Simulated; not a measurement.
# Te2AlVO7F2, r2SCAN: a self-consistent calculation at fixed positions

Program: an electronic-structure code (development build), plane waves with its own PAW datasets. The cell is a crystal's, with a point defect. It was generated, and needn't be a real material.

## Input

Lengths are in Å, energies in eV and positions fractional. Keys for the starting density, mixing and convergence are left out.

```yaml
crystal:
  lattice:
    - [4.7579, -0.007104, -0.011559]
    - [-0.236039, 4.903944, -0.029151]
    - [-0.214995, -2.219963, 6.620571]
  atoms:
    - { symbol: Te, position: [0.290271, 0.683855, 0.174743] }
    - { symbol: Te, position: [0.71025, 0.320252, 0.811667] }
    - { symbol: Al, position: [0.240914, 0.644176, 0.63123] }
    - { symbol: V, position: [0.730968, 0.356743, 0.386359] }
    - { symbol: O, position: [0.081129, 0.613508, 0.382187] }
    - { symbol: O, position: [0.916582, 0.422282, 0.632843] }
    - { symbol: O, position: [0.515652, 0.39613, 0.150434] }
    - { symbol: O, position: [0.469861, 0.593054, 0.844244] }
    - { symbol: O, position: [0.980977, 0.512706, 0.019698] }
    - { symbol: O, position: [0.176192, 0.92339, 0.748937] }
    - { symbol: O, position: [0.826143, 0.044337, 0.22451] }
    - { symbol: F, position: [0.551233, 0.747905, 0.508359] }
    - { symbol: F, position: [0.412336, 0.233617, 0.464857] }
kpoints:
  mp_grid: { grid: [4, 4, 3], shift: [0.5, 0.5, 0.0] }
magnetization:
  spin_polarized: false
scf:
  occupations: { method: fermi_dirac }
  lower_state_search: "off"
hamiltonian:
  pseudopotentials: { kind: paw }
  xc: r2scan
total_charge: 2
basis:
  ecutwfc: 500
```

## Result

- Free energy: -23057.9477 eV per cell, -1773.6883 eV per atom (its zero depends on the PAW datasets)
- Energy extrapolated to zero smearing: -23057.8506 eV per cell
- Valence electrons: 102
- k-points at the start of the run: 24
- Spin: not polarised

Electrons near each atom are the smooth valence density's integral over a sphere (radii in Å: Te 1.40, Al 1.40, V 1.40, O 0.95, F 0.96). The spheres may overlap, only waves up to 11 Å⁻¹ are summed, and the values aren't ionic charges.

| Atom | Electrons |
|---|---|
| Te 1 | 14.84 |
| Te 2 | 14.88 |
| Al 3 | 5.66 |
| V 4 | 13.84 |
| O 5 | 5.82 |
| O 6 | 5.97 |
| O 7 | 5.81 |
| O 8 | 5.85 |
| O 9 | 5.90 |
| O 10 | 5.66 |
| O 11 | 5.53 |
| F 12 | 6.78 |
| F 13 | 6.76 |

Long-wave Fourier components of the smooth valence density, as its integral over the cell times exp(-iG·r), in electrons:

| h k l | d, Å | Re | Im |
|---|---|---|---|
| 0 0 1 | 6.606 | -6.65 | -6.71 |
| 1 0 0 | 4.746 | -9.62 | 7.60 |
| 0 1 0 | 4.640 | -29.2 | -4.49 |
| 0 1 -1 | 4.553 | -9.93 | 2.55 |
| 1 0 -1 | 3.952 | 9.24 | -6.03 |
| 1 0 1 | 3.764 | -3.68 | -3.68 |
| 1 -1 0 | 3.428 | -24.4 | -7.93 |
| 1 -1 1 | 3.330 | 9.22 | 7.27 |
| 0 1 1 | 3.324 | 3.20 | 6.59 |
| 0 0 2 | 3.303 | -8.73 | 5.86 |
| 1 1 -1 | 3.242 | -5.92 | 6.97 |
| 0 1 -2 | 3.230 | -18.0 | 4.66 |
| 1 1 0 | 3.217 | 27.9 | -3.82 |
| 1 -1 -1 | 2.819 | -7.61 | 2.40 |

This state isn't known to be the ground state.
